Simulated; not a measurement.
# F8K2Au2, PBE: a self-consistent calculation at fixed positions

Program: an electronic-structure code (development build), plane waves with its own PAW datasets. The cell matches entry 1510138 of the Crystallography Open Database, at 0.977 times its volume per atom.

## Input

Lengths are in Å, energies in eV and positions fractional. Keys for the starting density, mixing and convergence are left out.

```yaml
crystal:
  lattice:
    - [0.0, 5.943441, 0.0]
    - [5.943441, 0.0, 0.0]
    - [2.971721, 2.971721, -5.645773]
  atoms:
    - { symbol: F, position: [0.785, 0.285, 0.764] }
    - { symbol: F, position: [0.285, 0.451, 0.764] }
    - { symbol: F, position: [0.451, 0.951, 0.764] }
    - { symbol: F, position: [0.951, 0.785, 0.764] }
    - { symbol: F, position: [0.715, 0.549, 0.236] }
    - { symbol: F, position: [0.215, 0.715, 0.236] }
    - { symbol: F, position: [0.049, 0.215, 0.236] }
    - { symbol: F, position: [0.549, 0.049, 0.236] }
    - { symbol: K, position: [0.25, 0.25, 0.5] }
    - { symbol: K, position: [0.75, 0.75, 0.5] }
    - { symbol: Au, position: [0.5, 0.0, 0.0] }
    - { symbol: Au, position: [0.0, 0.5, 0.0] }
kpoints:
  mp_grid: { grid: [4, 4, 3], shift: [0.0, 0.0, 0.0] }
magnetization:
  spin_polarized: false
scf:
  occupations: { method: fermi_dirac }
  lower_state_search: "off"
hamiltonian:
  pseudopotentials: { kind: paw }
  xc: pbe
basis:
  ecutwfc: 420
```

## Result

- Free energy: -35840.4377 eV per cell, -2986.7031 eV per atom (its zero depends on the PAW datasets)
- Energy extrapolated to zero smearing: -35840.4377 eV per cell
- Valence electrons: 112
- k-points at the start of the run: 17
- Spin: not polarised

Electrons near each atom are the smooth valence density's integral over a sphere (radii in Å: F 0.96, K 1.40, Au 1.40). The spheres may overlap, only waves up to 11 Å⁻¹ are summed, and the values aren't ionic charges.

| Atom | Electrons |
|---|---|
| F 1 | 6.70 |
| F 2 | 6.70 |
| F 3 | 6.70 |
| F 4 | 6.70 |
| F 5 | 6.70 |
| F 6 | 6.70 |
| F 7 | 6.70 |
| F 8 | 6.70 |
| K 9 | 7.86 |
| K 10 | 7.86 |
| Au 11 | 18.23 |
| Au 12 | 18.23 |

Long-wave Fourier components of the smooth valence density, as its integral over the cell times exp(-iG·r), in electrons:

| h k l | d, Å | Re | Im |
|---|---|---|---|
| 0 0 1 | 5.646 | 22.2 | 0.00 |
| 1 1 1 | 4.203 | -28.1 | 0.00 |
| 1 -1 0 | 4.203 | -28.1 | 0.00 |
| 1 1 2 | 3.371 | -37.3 | 0.00 |
| 1 -1 1 | 3.371 | -37.3 | 0.00 |
| 1 1 0 | 3.371 | -37.3 | 0.00 |
| 1 -1 -1 | 3.371 | -37.3 | 0.00 |
| 0 2 1 | 2.972 | 11.0 | 0.00 |
| 2 0 1 | 2.972 | 11.0 | 0.00 |
| 0 0 2 | 2.823 | -10.0 | 0.00 |
| 0 2 0 | 2.630 | 9.50 | 0.00 |
| 0 2 2 | 2.630 | 9.50 | 0.00 |
| 2 0 0 | 2.630 | 9.50 | 0.00 |
| 2 0 2 | 2.630 | 9.50 | 0.00 |

This state isn't known to be the ground state.
